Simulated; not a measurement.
# Pt2Ho2, r2SCAN: a self-consistent calculation at fixed positions

Program: an electronic-structure code (development build), plane waves with its own PAW datasets. The cell is a known structure type with other elements put in, at an estimated volume. It was generated, and needn't be a real material.

## Input

Lengths are in Å, energies in eV and positions fractional. Keys for the starting density, mixing and convergence are left out.

```yaml
crystal:
  lattice:
    - [2.059929, 3.567898, 0.0]
    - [-2.059929, 3.567898, 0.0]
    - [0.0, 0.0, 4.978673]
  atoms:
    - { symbol: Pt, position: [0.0, 0.0, 0.0] }
    - { symbol: Pt, position: [0.0, 0.0, 0.5] }
    - { symbol: Ho, position: [0.33333, 0.33334, 0.25] }
    - { symbol: Ho, position: [0.66666, 0.66667, 0.75] }
kpoints:
  mp_grid: { grid: [5, 5, 4], shift: [0.0, 0.0, 0.0] }
magnetization:
  spin_polarized: false
scf:
  occupations: { method: fermi_dirac }
  lower_state_search: "off"
hamiltonian:
  pseudopotentials: { kind: paw }
  xc: r2scan
basis:
  ecutwfc: 500
```

## Result

- Free energy: -47731.6264 eV per cell, -11932.9066 eV per atom (its zero depends on the PAW datasets)
- Energy extrapolated to zero smearing: -47731.2699 eV per cell
- Valence electrons: 78
- k-points at the start of the run: 15
- Spin: not polarised

Electrons near each atom are the smooth valence density's integral over a sphere (radii in Å: Pt 1.40, Ho 1.40). The spheres may overlap, only waves up to 11 Å⁻¹ are summed, and the values aren't ionic charges.

| Atom | Electrons |
|---|---|
| Pt 1 | 17.66 |
| Pt 2 | 17.66 |
| Ho 3 | 19.37 |
| Ho 4 | 19.37 |

Long-wave Fourier components of the smooth valence density, as the integral over the cell of the density times exp(-iG·r), in electrons:

| h k l | d, Å | Re | Im |
|---|---|---|---|
| 0 1 0 | 3.568 | 10.0 | 0.00 |
| 1 1 0 | 3.568 | 10.0 | 0.00 |
| 1 0 0 | 3.568 | 10.0 | 0.00 |
| 0 1 1 | 2.900 | -23.0 | 0.00 |
| 0 1 -1 | 2.900 | 23.0 | 0.00 |
| 1 0 1 | 2.900 | -23.0 | 0.00 |
| 1 0 -1 | 2.900 | 23.0 | 0.00 |
| 1 1 1 | 2.900 | 23.0 | 0.00 |
| 1 1 -1 | 2.900 | -23.0 | 0.00 |
| 0 0 2 | 2.489 | -5.82 | 0.00 |
| 1 2 0 | 2.060 | 32.7 | 0.00 |
| 1 -1 0 | 2.060 | 32.7 | 0.00 |
| 2 1 0 | 2.060 | 32.7 | 0.00 |
| 0 1 2 | 2.042 | 22.9 | 0.00 |

A later search on this cell and these settings reached a state 109 meV per atom lower, so the state above isn't the ground state. Spin polarisation was switched off, and a magnetic state may lie much lower.
